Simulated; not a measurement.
# Cl12K2Cs4, r2SCAN: a self-consistent calculation at fixed positions

Program: an electronic-structure code (development build), plane waves with its own PAW datasets. The cell is disordered. It was generated, and needn't be a real material.

## Input

Lengths are in Å, energies in eV and positions fractional. Keys for the starting density, mixing and convergence are left out.

```yaml
crystal:
  lattice:
    - [9.556178, -0.378078, -0.055054]
    - [2.16444, 8.796153, -2.03437]
    - [1.637677, 0.462521, 7.73757]
  atoms:
    - { symbol: Cl, position: [0.682795, 0.532567, 0.895756] }
    - { symbol: Cl, position: [0.115856, 0.472295, 0.716239] }
    - { symbol: Cl, position: [0.77631, 0.307188, 0.63272] }
    - { symbol: Cl, position: [0.66912, 0.501749, 0.222781] }
    - { symbol: Cl, position: [0.475903, 0.753723, 0.275999] }
    - { symbol: Cl, position: [0.167863, 0.231652, 0.923628] }
    - { symbol: Cl, position: [0.865422, 0.503156, 0.451877] }
    - { symbol: Cl, position: [0.459237, 0.929818, 0.042529] }
    - { symbol: Cl, position: [0.506626, 0.354291, 0.408335] }
    - { symbol: Cl, position: [0.920286, 0.538084, 0.011778] }
    - { symbol: Cl, position: [0.938798, 0.113857, 0.771289] }
    - { symbol: Cl, position: [0.607964, 0.130388, 0.557006] }
    - { symbol: K, position: [0.59889, 0.22013, 0.990579] }
    - { symbol: K, position: [0.785771, 0.836328, 0.682434] }
    - { symbol: Cs, position: [0.383856, 0.687942, 0.712474] }
    - { symbol: Cs, position: [0.213884, 0.537792, 0.229458] }
    - { symbol: Cs, position: [0.942669, 0.971644, 0.168588] }
    - { symbol: Cs, position: [0.260681, 0.114447, 0.462129] }
kpoints:
  mp_grid: { grid: [2, 2, 3], shift: [0.5, 0.0, 0.5] }
magnetization:
  spin_polarized: false
scf:
  occupations: { method: methfessel_paxton, width: 0.0721 }
  lower_state_search: "off"
hamiltonian:
  pseudopotentials: { kind: paw }
  xc: r2scan
basis:
  ecutwfc: 500
```

## Result

- Free energy: -38847.8449 eV per cell, -2158.2136 eV per atom (its zero depends on the PAW datasets)
- Energy extrapolated to zero smearing: -38847.8453 eV per cell
- Valence electrons: 138
- k-points at the start of the run: 6
- Spin: not polarised

Electrons near each atom are the smooth valence density's integral over a sphere (radii in Å: Cl 1.28, K 1.40, Cs 1.40). The spheres may overlap, only waves up to 11 Å⁻¹ are summed, and the values aren't ionic charges.

| Atom | Electrons |
|---|---|
| Cl 1 | 6.11 |
| Cl 2 | 6.09 |
| Cl 3 | 6.01 |
| Cl 4 | 6.00 |
| Cl 5 | 6.13 |
| Cl 6 | 6.12 |
| Cl 7 | 6.08 |
| Cl 8 | 6.14 |
| Cl 9 | 6.13 |
| Cl 10 | 6.03 |
| Cl 11 | 6.15 |
| Cl 12 | 6.15 |
| K 13 | 7.80 |
| K 14 | 7.79 |
| Cs 15 | 6.67 |
| Cs 16 | 6.67 |
| Cs 17 | 6.66 |
| Cs 18 | 6.68 |

Long-wave Fourier components of the smooth valence density, as its integral over the cell times exp(-iG·r), in electrons:

| h k l | d, Å | Re | Im |
|---|---|---|---|
| 1 0 0 | 9.134 | -7.26 | 15.3 |
| 0 1 0 | 8.992 | -13.7 | -11.7 |
| 0 0 1 | 7.670 | 1.52 | 5.97 |
| 1 1 0 | 7.276 | -0.75 | -7.84 |
| 1 0 1 | 6.662 | -4.22 | 11.1 |
| 0 1 -1 | 6.343 | -6.63 | -0.98 |
| 1 -1 0 | 5.791 | -5.67 | -0.70 |
| 0 1 1 | 5.433 | 7.71 | 7.81 |
| 1 1 1 | 5.428 | -3.80 | -7.75 |
| 1 0 -1 | 5.312 | 10.6 | -10.6 |
| 1 -1 1 | 5.281 | -10.8 | -0.67 |
| 1 1 -1 | 5.142 | -1.31 | -2.52 |
| 2 0 0 | 4.567 | -0.39 | -0.67 |
| 2 1 0 | 4.500 | -10.6 | 12.2 |

This state isn't known to be the ground state.
